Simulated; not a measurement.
# Cr4O6, a composed functional +U: a self-consistent calculation at fixed positions

Program: an electronic-structure code (development build), plane waves with its own PAW datasets. The cell is a slab in vacuum. It was generated, and needn't be a real material.

## Input

Lengths are in Å, energies in eV and positions fractional. Keys for the starting density, mixing and convergence are left out.

```yaml
crystal:
  lattice:
    - [5.29935, 0.0, 0.0]
    - [2.351148, 4.357588, 0.0]
    - [0.0, 0.0, 17.618542]
  atoms:
    - { symbol: Cr, position: [0.986296, 0.354568, 0.013406], spin: 3.0 }
    - { symbol: Cr, position: [0.807941, 0.479482, 0.200553], spin: 3.0 }
    - { symbol: Cr, position: [0.154338, 0.795495, 0.082317], spin: 3.0 }
    - { symbol: Cr, position: [0.625273, 0.059257, 0.127408], spin: 3.0 }
    - { symbol: O, position: [0.334094, 0.043484, 0.065063] }
    - { symbol: O, position: [0.538432, 0.925478, 0.225143] }
    - { symbol: O, position: [0.433931, 0.498771, 0.151717] }
    - { symbol: O, position: [0.779795, 0.123836, 0.035272] }
    - { symbol: O, position: [0.875943, 0.607495, 0.107419] }
    - { symbol: O, position: [0.977022, 0.034628, 0.180306] }
kpoints:
  mp_grid: { grid: [4, 4, 1], shift: [0.0, 0.0, 0.0] }
magnetization:
  spin_polarized: true
scf:
  occupations: { method: cold, width: 0.0157 }
hamiltonian:
  pseudopotentials: { kind: paw }
  xc: { exchange: r2scan, correlation: pbesol }
  hubbard:
    projectors: all-electron-ortho-atomic
    sites: [{ species: Cr, l: d, u: 6.5, j: 0.87 }]
basis:
  ecutwfc: 500
```

## Result

- Free energy: -16954.0103 eV per cell, -1695.4010 eV per atom (its zero depends on the PAW datasets)
- Energy extrapolated to zero smearing: -16954.0103 eV per cell
- Valence electrons: 92
- k-points at the start of the run: 10
- Spin: collinear
- Total spin moment of the cell: about 12.0 μB

Electrons near each atom are the smooth valence density's integral over a sphere (radii in Å: Cr 1.40, O 0.95). The spheres may overlap, only waves up to 11 Å⁻¹ are summed, and the values aren't ionic charges. The spin moments are the program's own, from other spheres that don't overlap.

| Atom | Electrons | Spin moment, μB |
|---|---|---|
| Cr 1 | 13.34 | 3.01 |
| Cr 2 | 13.40 | 2.51 |
| Cr 3 | 13.66 | 2.47 |
| Cr 4 | 14.18 | 2.37 |
| O 5 | 5.82 | -0.07 |
| O 6 | 5.49 | -0.76 |
| O 7 | 5.74 | -0.18 |
| O 8 | 5.79 | -0.04 |
| O 9 | 5.87 | -0.06 |
| O 10 | 5.72 | -0.17 |

Long-wave Fourier components of the smooth valence density, as its integral over the cell times exp(-iG·r), in electrons:

| h k l | d, Å | Re | Im |
|---|---|---|---|
| 0 0 1 | 17.619 | 62.4 | -54.6 |
| 0 0 2 | 8.809 | 7.96 | -58.8 |
| 0 0 3 | 5.873 | -16.3 | -25.5 |
| 1 0 0 | 4.664 | 10.9 | 14.6 |
| 1 0 1 | 4.508 | 25.3 | 5.58 |
| 1 0 -1 | 4.508 | -0.44 | 4.29 |
| 0 0 4 | 4.405 | -5.02 | -2.47 |
| 1 1 0 | 4.389 | -2.07 | -6.99 |
| 0 1 0 | 4.358 | 5.56 | -4.37 |
| 1 1 1 | 4.259 | -2.65 | -1.47 |
| 1 1 -1 | 4.259 | 3.09 | -3.44 |
| 0 1 1 | 4.230 | 7.27 | -8.85 |
| 0 1 -1 | 4.230 | 2.71 | -2.04 |
| 1 0 2 | 4.122 | 21.5 | -12.2 |

This state isn't known to be the ground state.
